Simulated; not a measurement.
# Sb2IrMnTeYb, PBE: a self-consistent calculation at fixed positions

Program: an electronic-structure code (development build), plane waves with its own PAW datasets. The cell is a stack of two films. It was generated, and needn't be a real material.

## Input

Lengths are in Å, energies in eV and positions fractional. Keys for the starting density, mixing and convergence are left out.

```yaml
crystal:
  lattice:
    - [4.124525, 0.090194, -0.01028]
    - [0.134396, 6.176092, -0.014152]
    - [-0.015873, -0.014665, 6.41079]
  atoms:
    - { symbol: Sb, position: [0.269065, 0.184686, 0.176379] }
    - { symbol: Ir, position: [0.798653, 0.427228, 0.188694] }
    - { symbol: Mn, position: [0.279204, 0.655111, 0.19376] }
    - { symbol: Te, position: [0.849432, 0.542206, 0.498229] }
    - { symbol: Yb, position: [0.86186, 0.845864, 0.847829] }
    - { symbol: Sb, position: [0.307908, 0.142266, 0.650433] }
kpoints:
  mp_grid: { grid: [5, 3, 3], shift: [0.0, 0.0, 0.5] }
magnetization:
  spin_polarized: false
scf:
  occupations: { method: fermi_dirac }
  lower_state_search: "off"
hamiltonian:
  pseudopotentials: { kind: paw }
  xc: pbe
basis:
  ecutwfc: 420
```

## Result

- Free energy: -49573.7238 eV per cell, -8262.2873 eV per atom (its zero depends on the PAW datasets)
- Energy extrapolated to zero smearing: -49573.5540 eV per cell
- Valence electrons: 102
- k-points at the start of the run: 23
- Spin: not polarised

Electrons near each atom are the smooth valence density's integral over a sphere (radii in Å: Sb 1.40, Ir 1.40, Mn 1.40, Te 1.40, Yb 1.40). The spheres may overlap, only waves up to 11 Å⁻¹ are summed, and the values aren't ionic charges.

| Atom | Electrons |
|---|---|
| Sb 1 | 13.26 |
| Ir 2 | 16.63 |
| Mn 3 | 14.38 |
| Te 4 | 14.65 |
| Yb 5 | 22.03 |
| Sb 6 | 13.06 |

Long-wave Fourier components of the smooth valence density, as its integral over the cell times exp(-iG·r), in electrons:

| h k l | d, Å | Re | Im |
|---|---|---|---|
| 0 0 1 | 6.411 | 7.05 | -10.3 |
| 0 1 0 | 6.172 | -8.82 | 4.00 |
| 0 1 -1 | 4.456 | 20.1 | -20.5 |
| 0 1 1 | 4.436 | -1.93 | 36.6 |
| 1 0 0 | 4.122 | 15.6 | 3.01 |
| 1 1 0 | 3.499 | -19.7 | -2.04 |
| 1 0 -1 | 3.474 | 15.2 | -5.76 |
| 1 0 1 | 3.459 | -10.0 | 6.68 |
| 1 -1 0 | 3.361 | 11.5 | -24.8 |
| 0 0 2 | 3.205 | -20.3 | -14.5 |
| 0 2 0 | 3.086 | -3.36 | -6.54 |
| 1 1 -1 | 3.080 | 28.6 | 26.5 |
| 1 1 1 | 3.063 | -8.61 | 0.26 |
| 1 -1 -1 | 2.978 | 4.71 | -13.4 |

This state isn't known to be the ground state.
